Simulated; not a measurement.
# Se2RbPr, RPBE +U with spin-orbit coupling: a self-consistent calculation at fixed positions

Program: an electronic-structure code (development build), plane waves with its own PAW datasets. The cell is a crystal's, with a point defect. It was generated, and needn't be a real material.

## Input

Lengths are in Å, energies in eV and positions fractional. Keys for the starting density, mixing and convergence are left out.

```yaml
crystal:
  lattice:
    - [4.243601, 0.051034, -0.067096]
    - [-2.077604, 3.555747, 0.056706]
    - [-2.228623, 1.216683, 7.733021]
  atoms:
    - { symbol: Se, position: [0.233251, 0.769319, 0.698406] }
    - { symbol: Se, position: [0.777032, 0.248716, 0.29201] }
    - { symbol: Rb, position: [0.501959, 0.512336, 0.496074] }
    - { symbol: Pr, position: [0.002017, 0.006204, 0.000905], spin: 2, spin_axis: [-0.27381, 0.14948, 0.9501] }
kpoints:
  mp_grid: { grid: [5, 5, 3], shift: [0.5, 0.0, 0.0] }
magnetization:
  noncollinear: true
  spin_orbit: true
scf:
  occupations: { method: fermi_dirac }
hamiltonian:
  pseudopotentials: { kind: paw_fr }
  xc: rpbe
  hubbard:
    projectors: all-electron-ortho-atomic
    sites: [{ species: Pr, l: f, u_eff: 3.78 }]
basis:
  ecutwfc: 420
```

## Result

- Free energy: -21178.8962 eV per cell, -5294.7241 eV per atom (its zero depends on the PAW datasets)
- Energy extrapolated to zero smearing: -21178.8903 eV per cell
- Valence electrons: 54
- k-points at the start of the run: 75
- Spin: spinor wavefunctions
- Total spin moment of the cell: about (-1.8, 0.7, 0.1) μB

Electrons near each atom are the smooth valence density's integral over a sphere (radii in Å: Se 1.40, Rb 1.40, Pr 1.40). The spheres may overlap, only waves up to 11 Å⁻¹ are summed, and the values aren't ionic charges. The spin moments are the program's own, under a smooth weight round each atom that overlaps its neighbours', so an atom can show some of a neighbour's spin and they needn't add up to the total.

| Atom | Electrons | Spin moment (x, y, z), μB |
|---|---|---|
| Se 1 | 15.03 | 0.03, -0.01, 0.00 |
| Se 2 | 15.04 | 0.03, -0.01, 0.00 |
| Rb 3 | 7.68 | 0.01, 0.00, 0.00 |
| Pr 4 | 10.18 | -1.75, 0.62, 0.05 |

Eigenvalues of the Hubbard occupation matrices (spin and orbital together):

- Pr 4 4f: 0.00 0.00 0.00 0.00 0.01 0.01 0.01 0.01 0.01 0.01 0.03 0.04 1.00 1.00

Long-wave Fourier components of the smooth valence density, as the integral over the cell of the density times exp(-iG·r), in electrons:

| h k l | d, Å | Re | Im |
|---|---|---|---|
| 0 0 1 | 7.688 | -5.54 | -0.51 |
| 0 0 2 | 3.844 | -8.30 | -1.09 |
| 1 0 0 | 3.631 | 5.11 | -0.13 |
| 1 -1 -1 | 3.585 | 3.98 | 0.00 |
| 1 0 -1 | 3.535 | -11.9 | 1.26 |
| 0 1 0 | 3.531 | 3.25 | 0.04 |
| 0 1 1 | 3.432 | -11.6 | 0.06 |
| 1 -1 0 | 3.413 | -11.8 | -0.07 |
| 1 -1 -2 | 3.108 | 31.0 | -0.46 |
| 1 0 1 | 3.079 | 30.4 | -0.10 |
| 0 1 -1 | 3.024 | 30.4 | -2.41 |
| 1 0 -2 | 2.911 | 10.5 | -0.61 |
| 0 1 2 | 2.847 | 11.7 | -0.11 |
| 1 -1 1 | 2.797 | 11.0 | 0.30 |

This state isn't known to be the ground state. An open f shell has many self-consistent states, and a run often ends in a higher one.
